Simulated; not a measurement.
# La4S8Cu4, r2SCAN: a self-consistent calculation at fixed positions

Program: an electronic-structure code (development build), plane waves with its own PAW datasets. The cell is a slab in vacuum. It was generated, and needn't be a real material.

## Input

Lengths are in Å, energies in eV and positions fractional. Keys for the starting density, mixing and convergence are left out.

```yaml
crystal:
  lattice:
    - [6.934823, 0.0, 0.0]
    - [-1.070277, 6.490257, 0.0]
    - [0.0, 0.0, 15.768084]
  atoms:
    - { symbol: La, position: [0.202555, 0.773841, 0.25032] }
    - { symbol: La, position: [0.310208, 0.174623, 0.030391] }
    - { symbol: La, position: [0.804437, 0.179057, 0.218204] }
    - { symbol: La, position: [0.683399, 0.781754, 0.435277] }
    - { symbol: S, position: [0.6902, 0.412992, 0.051178] }
    - { symbol: S, position: [0.778047, 0.573725, 0.295889] }
    - { symbol: S, position: [0.273072, 0.590714, 0.416145] }
    - { symbol: S, position: [0.221318, 0.400284, 0.182966] }
    - { symbol: Cu, position: [0.443822, 0.412917, 0.297292] }
    - { symbol: Cu, position: [0.063877, 0.581416, 0.079203] }
    - { symbol: Cu, position: [0.586616, 0.584392, 0.164961] }
    - { symbol: Cu, position: [0.960422, 0.397601, 0.402607] }
    - { symbol: S, position: [0.481908, 0.058054, 0.339872] }
    - { symbol: S, position: [0.998741, 0.899676, 0.102359] }
    - { symbol: S, position: [0.481613, 0.88801, 0.12348] }
    - { symbol: S, position: [0.021024, 0.083955, 0.36795] }
kpoints:
  mp_grid: { grid: [3, 3, 1], shift: [0.5, 0.0, 0.0] }
magnetization:
  spin_polarized: false
scf:
  occupations: { method: fermi_dirac }
  lower_state_search: "off"
hamiltonian:
  pseudopotentials: { kind: paw }
  xc: r2scan
basis:
  ecutwfc: 500
```

## Result

- Free energy: -58849.4736 eV per cell, -3678.0921 eV per atom (its zero depends on the PAW datasets)
- Energy extrapolated to zero smearing: -58849.4710 eV per cell
- Valence electrons: 168
- k-points at the start of the run: 5
- Spin: not polarised

Electrons near each atom are the smooth valence density's integral over a sphere (radii in Å: La 1.40, S 1.32, Cu 1.40). The spheres may overlap, only waves up to 11 Å⁻¹ are summed, and the values aren't ionic charges.

| Atom | Electrons |
|---|---|
| La 1 | 8.25 |
| La 2 | 8.15 |
| La 3 | 8.09 |
| La 4 | 8.12 |
| S 5 | 5.30 |
| S 6 | 5.48 |
| S 7 | 5.32 |
| S 8 | 5.48 |
| Cu 9 | 18.52 |
| Cu 10 | 18.41 |
| Cu 11 | 18.60 |
| Cu 12 | 18.49 |
| S 13 | 5.36 |
| S 14 | 5.41 |
| S 15 | 5.41 |
| S 16 | 5.35 |

Long-wave Fourier components of the smooth valence density, as its integral over the cell times exp(-iG·r), in electrons:

| h k l | d, Å | Re | Im |
|---|---|---|---|
| 0 0 1 | 15.768 | 10.9 | -114 |
| 0 0 2 | 7.884 | -12.7 | -4.12 |
| 1 0 0 | 6.842 | -0.37 | -1.96 |
| 0 1 0 | 6.490 | -49.9 | 0.62 |
| 1 0 1 | 6.277 | -3.08 | -1.13 |
| 1 0 -1 | 6.277 | -3.48 | -18.1 |
| 0 1 1 | 6.002 | -2.51 | 44.4 |
| 0 1 -1 | 6.002 | -3.01 | -27.1 |
| 0 0 3 | 5.256 | 7.19 | -37.1 |
| 1 0 2 | 5.168 | 23.2 | 2.98 |
| 1 0 -2 | 5.168 | 27.8 | -6.98 |
| 1 -1 0 | 5.145 | 0.50 | 0.83 |
| 0 1 2 | 5.011 | 27.8 | 6.31 |
| 0 1 -2 | 5.011 | -15.4 | -0.19 |

This state isn't known to be the ground state.
